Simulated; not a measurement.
# SrCl2, r2SCAN: a self-consistent calculation at fixed positions

Program: an electronic-structure code (development build), plane waves with its own PAW datasets. The cell matches entry 9009042 of the Crystallography Open Database, at 1.003 times its volume per atom.

## Input

Lengths are in Å, energies in eV and positions fractional. Keys for the starting density, mixing and convergence are left out.

```yaml
crystal:
  lattice:
    - [0.0, 3.49166039, 3.49166039]
    - [3.49166039, 0.0, 3.49166039]
    - [3.49166039, 3.49166039, 0.0]
  atoms:
    - { symbol: Sr, position: [0.0, 0.0, 0.0], spin: 0.3333 }
    - { symbol: Cl, position: [0.25, 0.25, 0.25], spin: 0.3333 }
    - { symbol: Cl, position: [0.75, 0.75, 0.75], spin: 0.3333 }
kpoints:
  mp_grid: { grid: [5, 5, 5], shift: [0.0, 0.0, 0.0] }
magnetization:
  spin_polarized: true
scf:
  occupations: { method: fermi_dirac, width: 0.0303 }
hamiltonian:
  pseudopotentials: { kind: paw }
  xc: r2scan
basis:
  ecutwfc: 500
total_charge: 1.0
```

## Result

- Free energy: -5732.9709 eV per cell, -1910.9903 eV per atom (its zero depends on the PAW datasets)
- Energy extrapolated to zero smearing: -5732.9643 eV per cell
- Valence electrons: 23
- k-points at the start of the run: 10
- Spin: collinear
- Total spin moment of the cell: about 1.0 μB

Electrons near each atom are the smooth valence density's integral over a sphere (radii in Å: Sr 1.40, Cl 1.28). The spheres may overlap, only waves up to 11 Å⁻¹ are summed, and the values aren't ionic charges. The spin moments are the program's own, from other spheres that don't overlap.

| Atom | Electrons | Spin moment, μB |
|---|---|---|
| Sr 1 | 7.88 | 0.00 |
| Cl 2 | 6.01 | 0.48 |
| Cl 3 | 6.01 | 0.48 |

Long-wave Fourier components of the smooth valence density, as its integral over the cell times exp(-iG·r), in electrons:

| h k l | d, Å | Re | Im |
|---|---|---|---|
| 0 0 1 | 4.032 | 6.07 | 0.00 |
| 0 1 0 | 4.032 | 6.07 | 0.00 |
| 1 0 0 | 4.032 | 6.07 | 0.00 |
| 1 1 1 | 4.032 | 6.07 | 0.00 |
| 0 1 1 | 3.492 | -2.91 | 0.00 |
| 1 0 1 | 3.492 | -2.91 | 0.00 |
| 1 1 0 | 3.492 | -2.91 | 0.00 |
| 1 2 1 | 2.469 | 8.45 | 0.00 |
| 2 1 1 | 2.469 | 8.45 | 0.00 |
| 0 1 -1 | 2.469 | 8.45 | 0.00 |
| 1 0 -1 | 2.469 | 8.45 | 0.00 |
| 1 1 2 | 2.469 | 8.45 | 0.00 |
| 1 -1 0 | 2.469 | 8.45 | 0.00 |
| 0 1 2 | 2.106 | 2.62 | 0.00 |

This state isn't known to be the ground state.
